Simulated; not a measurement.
# Hg4Se4Cu4Cl4, PBE: a self-consistent calculation at fixed positions

Program: an electronic-structure code (development build), plane waves with its own PAW datasets. The cell is a slab in vacuum. It was generated, and needn't be a real material.

## Input

Lengths are in Å, energies in eV and positions fractional. Keys for the starting density, mixing and convergence are left out.

```yaml
crystal:
  lattice:
    - [4.207642, 0.0, 0.0]
    - [0.187689, 6.848022, 0.0]
    - [0.0, 0.0, 21.352147]
  atoms:
    - { symbol: Hg, position: [0.997905, 0.109211, 0.056426] }
    - { symbol: Hg, position: [0.939328, 0.948308, 0.325581] }
    - { symbol: Hg, position: [0.948764, 0.599806, 0.035318] }
    - { symbol: Hg, position: [0.890164, 0.465657, 0.331287] }
    - { symbol: Se, position: [0.955158, 0.42867, 0.51096] }
    - { symbol: Se, position: [0.980889, 0.719325, 0.400875] }
    - { symbol: Se, position: [0.027789, 0.836673, 0.119183] }
    - { symbol: Se, position: [0.039862, 0.230375, 0.256834] }
    - { symbol: Cu, position: [0.485099, 0.36786, 0.487435] }
    - { symbol: Cu, position: [0.557248, 0.788437, 0.423916] }
    - { symbol: Cu, position: [0.474813, 0.79685, 0.147653] }
    - { symbol: Cu, position: [0.430485, 0.339229, 0.215785] }
    - { symbol: Cl, position: [0.48193, 0.356884, 0.117987] }
    - { symbol: Cl, position: [0.562942, 0.64546, 0.248926] }
    - { symbol: Cl, position: [0.454839, 0.927937, 0.533105] }
    - { symbol: Cl, position: [0.45798, 0.16966, 0.407968] }
kpoints:
  mp_grid: { grid: [4, 3, 1], shift: [0.5, 0.0, 0.0] }
magnetization:
  spin_polarized: false
scf:
  occupations: { method: fermi_dirac }
  lower_state_search: "off"
hamiltonian:
  pseudopotentials: { kind: paw }
  xc: pbe
basis:
  ecutwfc: 420
```

## Result

- Free energy: -107944.6912 eV per cell, -6746.5432 eV per atom (its zero depends on the PAW datasets)
- Energy extrapolated to zero smearing: -107944.5692 eV per cell
- Valence electrons: 248
- k-points at the start of the run: 6
- Spin: not polarised

Electrons near each atom are the smooth valence density's integral over a sphere (radii in Å: Hg 1.40, Se 1.40, Cu 1.40, Cl 1.28). The spheres may overlap, only waves up to 11 Å⁻¹ are summed, and the values aren't ionic charges.

| Atom | Electrons |
|---|---|
| Hg 1 | 18.60 |
| Hg 2 | 18.77 |
| Hg 3 | 18.53 |
| Hg 4 | 18.85 |
| Se 5 | 15.08 |
| Se 6 | 16.14 |
| Se 7 | 15.75 |
| Se 8 | 15.60 |
| Cu 9 | 18.88 |
| Cu 10 | 19.10 |
| Cu 11 | 18.88 |
| Cu 12 | 19.16 |
| Cl 13 | 6.31 |
| Cl 14 | 6.32 |
| Cl 15 | 6.09 |
| Cl 16 | 6.25 |

Long-wave Fourier components of the smooth valence density, as the integral over the cell of the density times exp(-iG·r), in electrons:

| h k l | d, Å | Re | Im |
|---|---|---|---|
| 0 0 1 | 21.352 | -26.3 | -138 |
| 0 0 2 | 10.676 | 26.3 | -1.30 |
| 0 0 3 | 7.117 | -13.7 | -46.7 |
| 0 1 0 | 6.848 | -18.9 | 10.5 |
| 0 1 1 | 6.521 | 25.5 | 8.56 |
| 0 1 -1 | 6.521 | 12.1 | 4.00 |
| 0 1 2 | 5.764 | -16.4 | 6.83 |
| 0 1 -2 | 5.764 | -5.46 | 21.2 |
| 0 0 4 | 5.338 | 9.79 | -17.7 |
| 0 1 3 | 4.935 | 61.3 | -7.66 |
| 0 1 -3 | 4.935 | -37.5 | 23.6 |
| 0 0 5 | 4.270 | -19.9 | -14.5 |
| 0 1 4 | 4.210 | -53.9 | -68.8 |
| 0 1 -4 | 4.210 | -22.6 | -54.7 |

This state isn't known to be the ground state.
